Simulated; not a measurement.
# Ag3Bi3Se6, PBE: a self-consistent calculation at fixed positions

Program: an electronic-structure code (development build), plane waves with its own PAW datasets. The cell is strained, with displaced atoms. It was generated, and needn't be a real material.

## Input

Lengths are in Å, energies in eV and positions fractional. Keys for the starting density, mixing and convergence are left out.

```yaml
crystal:
  lattice:
    - [4.222211, -0.010133, -0.031116]
    - [-2.119881, 3.798156, 0.0212]
    - [-0.146424, 0.030658, 20.392557]
  atoms:
    - { symbol: Ag, position: [0.982885, 0.974396, 0.98643] }
    - { symbol: Bi, position: [0.015636, 0.042371, 0.497001] }
    - { symbol: Ag, position: [0.396234, 0.694097, 0.660682] }
    - { symbol: Ag, position: [0.681226, 0.359312, 0.340531] }
    - { symbol: Bi, position: [0.282269, 0.785221, 0.174693] }
    - { symbol: Bi, position: [0.651221, 0.417486, 0.832643] }
    - { symbol: Se, position: [0.068571, 0.02809, 0.245409] }
    - { symbol: Se, position: [0.942042, 0.959001, 0.738527] }
    - { symbol: Se, position: [0.205367, 0.634889, 0.935789] }
    - { symbol: Se, position: [0.629796, 0.340553, 0.073868] }
    - { symbol: Se, position: [0.352852, 0.789087, 0.413648] }
    - { symbol: Se, position: [0.766939, 0.470865, 0.58584] }
kpoints:
  mp_grid: { grid: [5, 5, 1], shift: [0.0, 0.0, 0.0] }
magnetization:
  spin_polarized: false
scf:
  occupations: { method: gaussian, width: 0.2561 }
  lower_state_search: "off"
hamiltonian:
  pseudopotentials: { kind: paw }
  xc: pbe
basis:
  ecutwfc: 420
```

## Result

- Free energy: -92776.0137 eV per cell, -7731.3345 eV per atom (its zero depends on the PAW datasets)
- Energy extrapolated to zero smearing: -92775.9928 eV per cell
- Valence electrons: 198
- k-points at the start of the run: 13
- Spin: not polarised

Electrons near each atom are the smooth valence density's integral over a sphere (radii in Å: Ag 1.40, Bi 1.40, Se 1.40). The spheres may overlap, only waves up to 11 Å⁻¹ are summed, and the values aren't ionic charges.

| Atom | Electrons |
|---|---|
| Ag 1 | 18.02 |
| Bi 2 | 12.63 |
| Ag 3 | 17.97 |
| Ag 4 | 17.87 |
| Bi 5 | 12.91 |
| Bi 6 | 12.57 |
| Se 7 | 15.27 |
| Se 8 | 14.91 |
| Se 9 | 15.01 |
| Se 10 | 14.81 |
| Se 11 | 14.96 |
| Se 12 | 14.93 |

Long-wave Fourier components of the smooth valence density, as the integral over the cell of the density times exp(-iG·r), in electrons:

| h k l | d, Å | Re | Im |
|---|---|---|---|
| 0 0 1 | 20.391 | -1.19 | 0.12 |
| 0 0 2 | 10.195 | 4.87 | 0.11 |
| 0 0 3 | 6.797 | 24.1 | 4.55 |
| 0 0 4 | 5.098 | 3.87 | 13.4 |
| 0 0 5 | 4.078 | 12.8 | 5.73 |
| 0 1 0 | 3.793 | 3.32 | 16.4 |
| 0 1 1 | 3.731 | -11.6 | -16.6 |
| 0 1 -1 | 3.727 | 18.2 | 8.82 |
| 1 -1 0 | 3.696 | -0.17 | -23.3 |
| 1 0 0 | 3.682 | 10.3 | 2.09 |
| 1 -1 -1 | 3.646 | 23.5 | -20.4 |
| 1 0 -1 | 3.630 | 19.5 | -8.87 |
| 1 -1 1 | 3.628 | -11.5 | 5.81 |
| 1 0 1 | 3.616 | 2.02 | -2.45 |

This state isn't known to be the ground state.
